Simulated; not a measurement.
# Mg3S6Ni, PBE: a self-consistent calculation at fixed positions

Program: an electronic-structure code (development build), plane waves with its own PAW datasets. The cell is a known structure type with other elements put in, then strained and with its atoms displaced. It was generated, and needn't be a real material.

## Input

Lengths are in Å, energies in eV and positions fractional. Keys for the starting density, mixing and convergence are left out.

```yaml
crystal:
  lattice:
    - [6.007386, 0.061688, 0.104523]
    - [-2.95027, 5.283986, 0.047588]
    - [-2.885273, 1.851748, 5.777687]
  atoms:
    - { symbol: Mg, position: [0.31986, 0.64715, 0.005603] }
    - { symbol: Mg, position: [0.615709, 0.343311, 0.963978] }
    - { symbol: S, position: [0.591125, 0.774678, 0.689809] }
    - { symbol: S, position: [0.234372, 0.086775, 0.722715] }
    - { symbol: S, position: [0.927336, 0.407683, 0.725869] }
    - { symbol: S, position: [0.437242, 0.255931, 0.266871] }
    - { symbol: S, position: [0.742566, 0.885919, 0.274556] }
    - { symbol: S, position: [0.071977, 0.597531, 0.279577] }
    - { symbol: Mg, position: [0.962584, 0.982027, 0.005645] }
    - { symbol: Ni, position: [0.491557, 0.506348, 0.486832] }
kpoints:
  mp_grid: { grid: [4, 4, 3], shift: [0.5, 0.0, 0.0] }
magnetization:
  spin_polarized: false
scf:
  occupations: { method: fermi_dirac }
  lower_state_search: "off"
hamiltonian:
  pseudopotentials: { kind: paw }
  xc: pbe
basis:
  ecutwfc: 420
```

## Result

- Free energy: -17027.9197 eV per cell, -1702.7920 eV per atom (its zero depends on the PAW datasets)
- Energy extrapolated to zero smearing: -17027.7834 eV per cell
- Valence electrons: 84
- k-points at the start of the run: 24
- Spin: not polarised

Electrons near each atom are the smooth valence density's integral over a sphere (radii in Å: Mg 1.40, S 1.32, Ni 1.38). The spheres may overlap, only waves up to 11 Å⁻¹ are summed, and the values aren't ionic charges.

| Atom | Electrons |
|---|---|
| Mg 1 | 9.05 |
| Mg 2 | 9.12 |
| S 3 | 5.23 |
| S 4 | 5.21 |
| S 5 | 5.17 |
| S 6 | 5.25 |
| S 7 | 5.28 |
| S 8 | 5.15 |
| Mg 9 | 9.19 |
| Ni 10 | 17.67 |

Long-wave Fourier components of the smooth valence density, as its integral over the cell times exp(-iG·r), in electrons:

| h k l | d, Å | Re | Im |
|---|---|---|---|
| 0 0 1 | 5.791 | 4.21 | -0.30 |
| 1 0 0 | 5.113 | -17.3 | -0.20 |
| 0 1 0 | 5.027 | -17.0 | 1.97 |
| 1 -1 -1 | 4.952 | -13.0 | -0.01 |
| 0 1 1 | 4.609 | 17.5 | 0.17 |
| 1 -1 0 | 4.474 | 18.9 | 1.35 |
| 1 0 -1 | 4.412 | 14.9 | -0.84 |
| 1 0 1 | 3.435 | 12.4 | 0.85 |
| 1 -1 -2 | 3.311 | 12.0 | 2.17 |
| 0 1 -1 | 3.302 | 9.94 | -1.62 |
| 1 1 0 | 3.076 | 25.9 | 6.01 |
| 1 -2 -1 | 3.024 | 25.2 | 1.82 |
| 2 -1 -1 | 3.002 | 27.9 | 7.74 |
| 0 1 2 | 2.959 | -10.6 | -2.73 |

This state isn't known to be the ground state.
